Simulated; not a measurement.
# Fe5Ga6Sc, PBE: a self-consistent calculation at fixed positions

Program: an electronic-structure code (development build), plane waves with its own PAW datasets. The cell is a crystal's, with a point defect. It was generated, and needn't be a real material.

## Input

Lengths are in Å, energies in eV and positions fractional. Keys for the starting density, mixing and convergence are left out.

```yaml
crystal:
  lattice:
    - [0.017634, 0.009488, 5.034049]
    - [4.262619, -4.351423, 2.523708]
    - [4.216635, 4.323673, -2.494027]
  atoms:
    - { symbol: Fe, position: [0.496563, 0.753033, 0.766547] }
    - { symbol: Fe, position: [0.499373, 0.242515, 0.238705] }
    - { symbol: Ga, position: [0.316067, 0.173763, 0.837313] }
    - { symbol: Ga, position: [0.662137, 0.833633, 0.170081] }
    - { symbol: Ga, position: [0.002593, 0.343059, 0.342832] }
    - { symbol: Ga, position: [0.994793, 0.661483, 0.670335] }
    - { symbol: Sc, position: [0.992233, 0.004666, 0.000673] }
    - { symbol: Ga, position: [0.352484, 0.652713, 0.344522] }
    - { symbol: Ga, position: [0.656233, 0.344616, 0.647967] }
    - { symbol: Fe, position: [0.499296, 0.00759, 0.505623] }
    - { symbol: Fe, position: [0.009552, 0.991729, 0.500327] }
    - { symbol: Fe, position: [0.509553, 0.487591, 0.006293] }
kpoints:
  mp_grid: { grid: [4, 3, 3], shift: [0.0, 0.5, 0.0] }
magnetization:
  spin_polarized: false
scf:
  occupations: { method: fermi_dirac }
  lower_state_search: "off"
hamiltonian:
  pseudopotentials: { kind: paw }
  xc: pbe
basis:
  ecutwfc: 420
```

## Result

- Free energy: -47237.0968 eV per cell, -3936.4247 eV per atom (its zero depends on the PAW datasets)
- Energy extrapolated to zero smearing: -47236.7913 eV per cell
- Valence electrons: 169
- k-points at the start of the run: 19
- Spin: not polarised

Electrons near each atom are the smooth valence density's integral over a sphere (radii in Å: Fe 1.40, Ga 1.40, Sc 1.40). The spheres may overlap, only waves up to 11 Å⁻¹ are summed, and the values aren't ionic charges.

| Atom | Electrons |
|---|---|
| Fe 1 | 15.83 |
| Fe 2 | 15.90 |
| Ga 3 | 12.22 |
| Ga 4 | 12.22 |
| Ga 5 | 12.11 |
| Ga 6 | 12.07 |
| Sc 7 | 9.42 |
| Ga 8 | 12.16 |
| Ga 9 | 12.19 |
| Fe 10 | 15.89 |
| Fe 11 | 15.89 |
| Fe 12 | 15.76 |

Long-wave Fourier components of the smooth valence density, as its integral over the cell times exp(-iG·r), in electrons:

| h k l | d, Å | Re | Im |
|---|---|---|---|
| 0 1 0 | 6.087 | 10.3 | -1.54 |
| 0 0 1 | 6.047 | -16.5 | -0.21 |
| 1 0 0 | 4.362 | -33.3 | -0.17 |
| 1 1 -1 | 4.348 | -7.21 | 0.28 |
| 0 1 -1 | 4.342 | -2.38 | -0.85 |
| 1 1 0 | 4.342 | 8.95 | -0.43 |
| 1 0 -1 | 4.315 | -18.4 | -1.61 |
| 0 1 1 | 4.239 | -25.8 | -0.06 |
| 1 -1 0 | 3.071 | 11.1 | -2.07 |
| 1 2 -1 | 3.070 | -12.4 | -2.35 |
| 1 0 1 | 3.070 | -13.1 | 2.62 |
| 1 1 -2 | 3.051 | 8.25 | 1.30 |
| 1 2 0 | 3.050 | -8.50 | 1.37 |
| 1 1 1 | 3.045 | 13.4 | -0.59 |

This state isn't known to be the ground state.
